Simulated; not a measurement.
# Ni2Sn2F12, PBE +U: a self-consistent calculation at fixed positions

Program: an electronic-structure code (development build), plane waves with its own PAW datasets. The cell matches entry 1537436 of the Crystallography Open Database, at 0.973 times its volume per atom.

## Input

Lengths are in Å, energies in eV and positions fractional. Keys for the starting density, mixing and convergence are left out.

```yaml
crystal:
  lattice:
    - [5.10444554, 2.9470445, 9.09064894]
    - [-2.55222277, 1.47352225, 4.54532447]
    - [0.0, -2.94705441, 4.54532447]
  atoms:
    - { symbol: Ni, position: [0.25, 0.5, 0.5] }
    - { symbol: Ni, position: [0.75, 0.5, 0.5] }
    - { symbol: Sn, position: [0.0, 0.0, 0.0] }
    - { symbol: Sn, position: [0.5, 0.0, 0.0] }
    - { symbol: F, position: [0.2105, 0.809, 0.019] }
    - { symbol: F, position: [0.7105, 0.809, 0.019] }
    - { symbol: F, position: [0.0095, 0.421, 0.809] }
    - { symbol: F, position: [0.5095, 0.421, 0.809] }
    - { symbol: F, position: [0.4045, 0.019, 0.421] }
    - { symbol: F, position: [0.9045, 0.019, 0.421] }
    - { symbol: F, position: [0.2895, 0.191, 0.981] }
    - { symbol: F, position: [0.7895, 0.191, 0.981] }
    - { symbol: F, position: [0.4905, 0.579, 0.191] }
    - { symbol: F, position: [0.9905, 0.579, 0.191] }
    - { symbol: F, position: [0.0955, 0.981, 0.579] }
    - { symbol: F, position: [0.5955, 0.981, 0.579] }
kpoints:
  mp_grid: { grid: [2, 4, 4], shift: [0.5, 0.0, 0.0] }
magnetization:
  spin_polarized: true
scf:
  occupations: { method: fermi_dirac }
hamiltonian:
  pseudopotentials: { kind: paw }
  xc: pbe
  hubbard:
    projectors: all-electron-ortho-atomic
    sites: [{ species: Ni, l: d, u_eff: 1.63 }]
basis:
  ecutwfc: 420
```

## Result

- Free energy: -33425.0241 eV per cell, -2089.0640 eV per atom (its zero depends on the PAW datasets)
- Energy extrapolated to zero smearing: -33425.0241 eV per cell
- Valence electrons: 148
- k-points at the start of the run: 16
- Spin: collinear
- Total spin moment of the cell: about 4.0 μB

Electrons near each atom are the smooth valence density's integral over a sphere (radii in Å: Ni 1.38, Sn 1.40, F 0.96). The spheres may overlap, only waves up to 11 Å⁻¹ are summed, and the values aren't ionic charges. The spin moments are the program's own, from other spheres that don't overlap.

| Atom | Electrons | Spin moment, μB |
|---|---|---|
| Ni 1 | 16.50 | 1.75 |
| Ni 2 | 16.50 | 1.75 |
| Sn 3 | 13.15 | 0.00 |
| Sn 4 | 13.15 | 0.00 |
| F 5 | 6.72 | 0.03 |
| F 6 | 6.72 | 0.03 |
| F 7 | 6.72 | 0.03 |
| F 8 | 6.72 | 0.03 |
| F 9 | 6.72 | 0.03 |
| F 10 | 6.72 | 0.03 |
| F 11 | 6.72 | 0.03 |
| F 12 | 6.72 | 0.03 |
| F 13 | 6.72 | 0.03 |
| F 14 | 6.72 | 0.03 |
| F 15 | 6.72 | 0.03 |
| F 16 | 6.72 | 0.03 |

Long-wave Fourier components of the smooth valence density, as its integral over the cell times exp(-iG·r), in electrons:

| h k l | d, Å | Re | Im |
|---|---|---|---|
| 2 1 1 | 4.545 | -9.43 | 0.00 |
| 0 1 0 | 4.205 | 1.82 | 0.00 |
| 2 0 0 | 4.205 | 1.82 | 0.00 |
| 0 0 1 | 4.205 | 1.82 | 0.00 |
| 0 1 1 | 3.709 | 39.3 | 0.00 |
| 2 0 1 | 3.709 | 39.3 | 0.00 |
| 2 1 0 | 3.709 | 39.3 | 0.00 |
| 2 1 2 | 2.700 | 47.0 | 0.00 |
| 2 2 1 | 2.700 | 47.0 | 0.00 |
| 4 1 1 | 2.700 | 47.0 | 0.00 |
| 2 -1 0 | 2.552 | 12.3 | 0.00 |
| 0 1 -1 | 2.552 | 12.3 | 0.00 |
| 2 0 -1 | 2.552 | 12.3 | 0.00 |
| 2 2 2 | 2.321 | -19.5 | 0.00 |

This state isn't known to be the ground state.
